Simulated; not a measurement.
# Fe4Sn4Ag8S16, PBEsol: a self-consistent calculation at fixed positions

Program: an electronic-structure code (development build), plane waves with its own PAW datasets. The cell is a slab in vacuum. It was generated, and needn't be a real material.

## Input

Lengths are in Å, energies in eV and positions fractional. Keys for the starting density, mixing and convergence are left out.

```yaml
crystal:
  lattice:
    - [5.670594, 0.0, 0.0]
    - [3.016277, 5.969494, 0.0]
    - [0.0, 0.0, 36.490471]
  atoms:
    - { symbol: Fe, position: [0.989871, 0.088033, 0.27009203] }
    - { symbol: Fe, position: [0.756181, 0.467342, 0.39850528] }
    - { symbol: Fe, position: [0.520807, 0.8772, 0.54781144] }
    - { symbol: Fe, position: [0.268557, 0.284558, 0.68030276] }
    - { symbol: Sn, position: [0.299195, 0.364157, 0.33414617] }
    - { symbol: Sn, position: [0.12912, 0.717383, 0.47300587] }
    - { symbol: Sn, position: [0.952718, 0.064377, 0.61503216] }
    - { symbol: Sn, position: [0.790726, 0.399192, 0.74584912] }
    - { symbol: Ag, position: [0.613224, 0.722696, 0.2972365] }
    - { symbol: Ag, position: [0.417999, 0.098032, 0.44031259] }
    - { symbol: Ag, position: [0.166894, 0.498776, 0.57764742] }
    - { symbol: Ag, position: [0.987015, 0.815982, 0.7164676] }
    - { symbol: Ag, position: [0.185881, 0.536661, 0.23293753] }
    - { symbol: Ag, position: [0.023773, 0.907475, 0.37271215] }
    - { symbol: Ag, position: [0.824268, 0.27171, 0.51331837] }
    - { symbol: Ag, position: [0.60571, 0.683454, 0.64247817] }
    - { symbol: S, position: [0.169576, 0.030135, 0.31729181] }
    - { symbol: S, position: [0.060081, 0.341218, 0.45453042] }
    - { symbol: S, position: [0.799112, 0.746602, 0.59446054] }
    - { symbol: S, position: [0.567172, 0.125977, 0.72606443] }
    - { symbol: S, position: [0.866738, 0.653485, 0.35496091] }
    - { symbol: S, position: [0.717135, 0.001949, 0.49244264] }
    - { symbol: S, position: [0.487458, 0.38454, 0.6307594] }
    - { symbol: S, position: [0.337447, 0.758651, 0.76706248] }
    - { symbol: S, position: [0.838438, 0.845346, 0.25211313] }
    - { symbol: S, position: [0.655851, 0.163505, 0.39381726] }
    - { symbol: S, position: [0.407397, 0.631586, 0.53064695] }
    - { symbol: S, position: [0.229209, 0.918083, 0.67003413] }
    - { symbol: S, position: [0.512631, 0.454555, 0.28779259] }
    - { symbol: S, position: [0.315269, 0.829001, 0.42538515] }
    - { symbol: S, position: [0.077247, 0.206594, 0.55981542] }
    - { symbol: S, position: [0.917631, 0.552021, 0.69637278] }
kpoints:
  mp_grid: { grid: [4, 3, 1], shift: [0.0, 0.0, 0.0] }
magnetization:
  spin_polarized: false
scf:
  occupations: { method: fermi_dirac }
  lower_state_search: "off"
hamiltonian:
  pseudopotentials: { kind: paw }
  xc: pbesol
efield:
  axis: 3
  dipole_correction: true
  amplitude: 0.224
basis:
  ecutwfc: 420
```

## Result

- Free energy: -115920.5782 eV per cell, -3622.5181 eV per atom (its zero depends on the PAW datasets)
- Energy extrapolated to zero smearing: -115919.9777 eV per cell
- Valence electrons: 368
- k-points at the start of the run: 7
- Spin: not polarised

Electrons near each atom are the smooth valence density's integral over a sphere (radii in Å: Fe 1.40, Sn 1.40, Ag 1.40, S 1.32). The spheres may overlap, only waves up to 11 Å⁻¹ are summed, and the values aren't ionic charges.

| Atom | Electrons |
|---|---|
| Fe 1 | 15.78 |
| Fe 2 | 15.34 |
| Fe 3 | 15.69 |
| Fe 4 | 15.73 |
| Sn 5 | 12.28 |
| Sn 6 | 12.36 |
| Sn 7 | 12.21 |
| Sn 8 | 12.15 |
| Ag 9 | 18.37 |
| Ag 10 | 18.82 |
| Ag 11 | 18.47 |
| Ag 12 | 18.40 |
| Ag 13 | 18.05 |
| Ag 14 | 18.45 |
| Ag 15 | 18.41 |
| Ag 16 | 18.48 |
| S 17 | 5.61 |
| S 18 | 5.60 |
| S 19 | 5.80 |
| S 20 | 5.22 |
| S 21 | 5.47 |
| S 22 | 5.49 |
| S 23 | 5.31 |
| S 24 | 5.01 |
| S 25 | 5.42 |
| S 26 | 5.53 |
| S 27 | 5.42 |
| S 28 | 5.42 |
| S 29 | 5.56 |
| S 30 | 5.55 |
| S 31 | 5.62 |
| S 32 | 5.86 |

Long-wave Fourier components of the smooth valence density, as its integral over the cell times exp(-iG·r), in electrons:

| h k l | d, Å | Re | Im |
|---|---|---|---|
| 0 0 1 | 36.490 | -209 | -7.72 |
| 0 0 2 | 18.245 | -34.9 | -5.89 |
| 0 0 3 | 12.164 | 64.7 | 12.3 |
| 0 0 4 | 9.123 | 27.4 | 2.94 |
| 0 0 5 | 7.298 | -25.7 | -5.98 |
| 0 0 6 | 6.082 | -32.8 | -12.2 |
| 0 1 0 | 5.970 | -9.25 | 18.3 |
| 0 1 1 | 5.891 | -4.84 | -5.39 |
| 0 1 -1 | 5.891 | -6.65 | 2.60 |
| 0 1 2 | 5.673 | 24.0 | -4.29 |
| 0 1 -2 | 5.673 | 11.2 | -36.9 |
| 0 1 3 | 5.359 | -16.0 | -0.74 |
| 0 1 -3 | 5.359 | 10.2 | 33.1 |
| 0 0 7 | 5.213 | 24.8 | 17.4 |

This state isn't known to be the ground state.
